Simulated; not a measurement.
# Hf2Co4, r2SCAN: a self-consistent calculation at fixed positions

Program: an electronic-structure code (development build), plane waves with its own PAW datasets. The cell is strained, with displaced atoms. It was generated, and needn't be a real material.

## Input

Lengths are in Å, energies in eV and positions fractional. Keys for the starting density, mixing and convergence are left out.

```yaml
crystal:
  lattice:
    - [-0.013957, 3.425094, 3.482323]
    - [3.483656, -0.016082, 3.484448]
    - [3.470686, 3.414248, -0.003112]
  atoms:
    - { symbol: Hf, position: [0.996347, 0.992482, 0.988598] }
    - { symbol: Hf, position: [0.234709, 0.242419, 0.21346] }
    - { symbol: Co, position: [0.578114, 0.697531, 0.580149] }
    - { symbol: Co, position: [0.082125, 0.615579, 0.653551] }
    - { symbol: Co, position: [0.625078, 0.593714, 0.149882] }
    - { symbol: Co, position: [0.639551, 0.150512, 0.598594] }
kpoints:
  mp_grid: { grid: [5, 5, 5], shift: [0.5, 0.5, 0.5] }
magnetization:
  spin_polarized: false
scf:
  occupations: { method: cold, width: 0.0281 }
  lower_state_search: "off"
hamiltonian:
  pseudopotentials: { kind: paw }
  xc: r2scan
basis:
  ecutwfc: 500
```

## Result

- Free energy: -51992.5222 eV per cell, -8665.4204 eV per atom (its zero depends on the PAW datasets)
- Energy extrapolated to zero smearing: -51992.5221 eV per cell
- Valence electrons: 120
- k-points at the start of the run: 63
- Spin: not polarised

Electrons near each atom are the smooth valence density's integral over a sphere (radii in Å: Hf 1.40, Co 1.39). The spheres may overlap, only waves up to 11 Å⁻¹ are summed, and the values aren't ionic charges.

| Atom | Electrons |
|---|---|
| Hf 1 | 24.02 |
| Hf 2 | 24.16 |
| Co 3 | 17.05 |
| Co 4 | 17.04 |
| Co 5 | 17.17 |
| Co 6 | 17.12 |

Long-wave Fourier components of the smooth valence density, as its integral over the cell times exp(-iG·r), in electrons:

| h k l | d, Å | Re | Im |
|---|---|---|---|
| 0 1 0 | 4.013 | 2.53 | -0.04 |
| 1 0 0 | 4.010 | 2.93 | 0.95 |
| 0 0 1 | 3.993 | 1.07 | -2.97 |
| 1 1 1 | 3.989 | -7.58 | 1.91 |
| 1 1 0 | 3.485 | -0.40 | -2.12 |
| 0 1 1 | 3.484 | -4.03 | -2.68 |
| 1 0 1 | 3.428 | 10.2 | -2.25 |
| 1 0 -1 | 2.464 | 30.6 | -12.1 |
| 1 2 1 | 2.464 | 28.7 | 20.4 |
| 1 -1 0 | 2.453 | 26.7 | 2.72 |
| 0 1 -1 | 2.446 | 27.5 | -8.20 |
| 2 1 1 | 2.442 | 29.5 | -1.46 |
| 1 1 2 | 2.434 | 27.5 | 8.99 |
| 0 2 1 | 2.103 | 28.7 | 19.8 |

This state isn't known to be the ground state.
